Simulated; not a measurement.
# Se4Mo2, PBE: a self-consistent calculation at fixed positions

Program: an electronic-structure code (development build), plane waves with its own PAW datasets. The cell matches entry 2310945 of the Crystallography Open Database, at 1.035 times its volume per atom.

## Input

Lengths are in Å, energies in eV and positions fractional. Keys for the starting density, mixing and convergence are left out.

```yaml
crystal:
  lattice:
    - [3.32575162, 0.0, 0.0]
    - [-1.66287581, 2.88018384, 0.0]
    - [0.0, 0.0, 13.04811309]
  atoms:
    - { symbol: Se, position: [0.3333, 0.6667, 0.625] }
    - { symbol: Se, position: [0.6666, 0.3333, 0.125] }
    - { symbol: Se, position: [0.3333, 0.6667, 0.875] }
    - { symbol: Se, position: [0.6667, 0.3334, 0.375] }
    - { symbol: Mo, position: [0.3333, 0.6667, 0.25] }
    - { symbol: Mo, position: [0.6666, 0.3333, 0.75] }
kpoints:
  mp_grid: { grid: [6, 6, 2], shift: [0.0, 0.0, 0.0] }
magnetization:
  spin_polarized: false
scf:
  occupations: { method: gaussian, width: 0.1448 }
  lower_state_search: "off"
hamiltonian:
  pseudopotentials: { kind: paw }
  xc: pbe
basis:
  ecutwfc: 420
```

## Result

- Free energy: -31792.3649 eV per cell, -5298.7275 eV per atom (its zero depends on the PAW datasets)
- Energy extrapolated to zero smearing: -31792.3649 eV per cell
- Valence electrons: 92
- k-points at the start of the run: 40
- Spin: not polarised

Electrons near each atom are the smooth valence density's integral over a sphere (radii in Å: Se 1.40, Mo 1.40). The spheres may overlap, only waves up to 11 Å⁻¹ are summed, and the values aren't ionic charges.

| Atom | Electrons |
|---|---|
| Se 1 | 15.18 |
| Se 2 | 15.18 |
| Se 3 | 15.18 |
| Se 4 | 15.18 |
| Mo 5 | 12.85 |
| Mo 6 | 12.85 |

Long-wave Fourier components of the smooth valence density, as its integral over the cell times exp(-iG·r), in electrons:

| h k l | d, Å | Re | Im |
|---|---|---|---|
| 0 0 2 | 6.524 | -24.2 | 0.00 |
| 0 0 4 | 3.262 | -29.0 | 0.00 |
| 1 0 0 | 2.880 | -28.6 | -0.01 |
| 1 -1 0 | 2.880 | -28.6 | -0.01 |
| 0 1 0 | 2.880 | -28.6 | 0.00 |
| 1 0 1 | 2.812 | 13.1 | 0.00 |
| 1 0 -1 | 2.812 | -13.1 | 0.00 |
| 1 -1 1 | 2.812 | -13.1 | 0.00 |
| 1 -1 -1 | 2.812 | 13.1 | 0.00 |
| 0 1 1 | 2.812 | -13.1 | 0.00 |
| 0 1 -1 | 2.812 | 13.1 | -0.01 |
| 1 0 2 | 2.635 | 6.58 | 0.01 |
| 1 0 -2 | 2.635 | 6.58 | 0.00 |
| 1 -1 2 | 2.635 | 6.58 | 0.00 |

This state isn't known to be the ground state.
